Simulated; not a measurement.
# RbBiN3O6, r2SCAN: a self-consistent calculation at fixed positions

Program: an electronic-structure code (development build), plane waves with its own PAW datasets. The cell is a known structure type with other elements put in, at an estimated volume. It was generated, and needn't be a real material.

## Input

Lengths are in Å, energies in eV and positions fractional. Keys for the starting density, mixing and convergence are left out.

```yaml
crystal:
  lattice:
    - [5.600023, 0.0, 0.0]
    - [0.0, 5.600023, 0.0]
    - [0.0, 0.0, 5.600023]
  atoms:
    - { symbol: Rb, position: [0.0, 0.0, 0.0] }
    - { symbol: Bi, position: [0.5, 0.5, 0.5] }
    - { symbol: "N", position: [0.0, 0.5, 0.5] }
    - { symbol: "N", position: [0.5, 0.0, 0.5] }
    - { symbol: "N", position: [0.5, 0.5, 0.0] }
    - { symbol: O, position: [0.0, 0.24, 0.5] }
    - { symbol: O, position: [0.0, 0.76, 0.5] }
    - { symbol: O, position: [0.5, 0.0, 0.24] }
    - { symbol: O, position: [0.5, 0.0, 0.76] }
    - { symbol: O, position: [0.24, 0.5, 0.0] }
    - { symbol: O, position: [0.76, 0.5, 0.0] }
kpoints:
  mp_grid: { grid: [3, 3, 3], shift: [0.0, 0.0, 0.0] }
magnetization:
  spin_polarized: false
scf:
  occupations: { method: fermi_dirac }
  lower_state_search: "off"
hamiltonian:
  pseudopotentials: { kind: paw }
  xc: r2scan
basis:
  ecutwfc: 500
```

## Result

- Free energy: -20228.6961 eV per cell, -1838.9724 eV per atom (its zero depends on the PAW datasets)
- Energy extrapolated to zero smearing: -20228.5049 eV per cell
- Valence electrons: 75
- k-points at the start of the run: 4
- Spin: not polarised

Electrons near each atom are the smooth valence density's integral over a sphere (radii in Å: Rb 1.40, Bi 1.40, N 1.02, O 0.95). The spheres may overlap, only waves up to 11 Å⁻¹ are summed, and the values aren't ionic charges.

| Atom | Electrons |
|---|---|
| Rb 1 | 7.44 |
| Bi 2 | 12.43 |
| N 3 | 4.89 |
| N 4 | 4.89 |
| N 5 | 4.89 |
| O 6 | 5.52 |
| O 7 | 5.52 |
| O 8 | 5.52 |
| O 9 | 5.52 |
| O 10 | 5.52 |
| O 11 | 5.52 |

Long-wave Fourier components of the smooth valence density, as its integral over the cell times exp(-iG·r), in electrons:

| h k l | d, Å | Re | Im |
|---|---|---|---|
| 0 0 1 | 5.600 | -8.61 | 0.00 |
| 0 1 0 | 5.600 | -8.61 | 0.00 |
| 1 0 0 | 5.600 | -8.61 | 0.00 |
| 0 1 1 | 3.960 | 1.66 | 0.00 |
| 0 1 -1 | 3.960 | 1.66 | 0.00 |
| 1 0 1 | 3.960 | 1.66 | 0.00 |
| 1 0 -1 | 3.960 | 1.66 | 0.00 |
| 1 1 0 | 3.960 | 1.66 | 0.00 |
| 1 -1 0 | 3.960 | 1.66 | 0.00 |
| 1 1 1 | 3.233 | 4.33 | 0.00 |
| 1 1 -1 | 3.233 | 4.33 | 0.00 |
| 1 -1 1 | 3.233 | 4.33 | 0.00 |
| 1 -1 -1 | 3.233 | 4.33 | 0.00 |
| 0 0 2 | 2.800 | 27.8 | 0.00 |

This state isn't known to be the ground state.
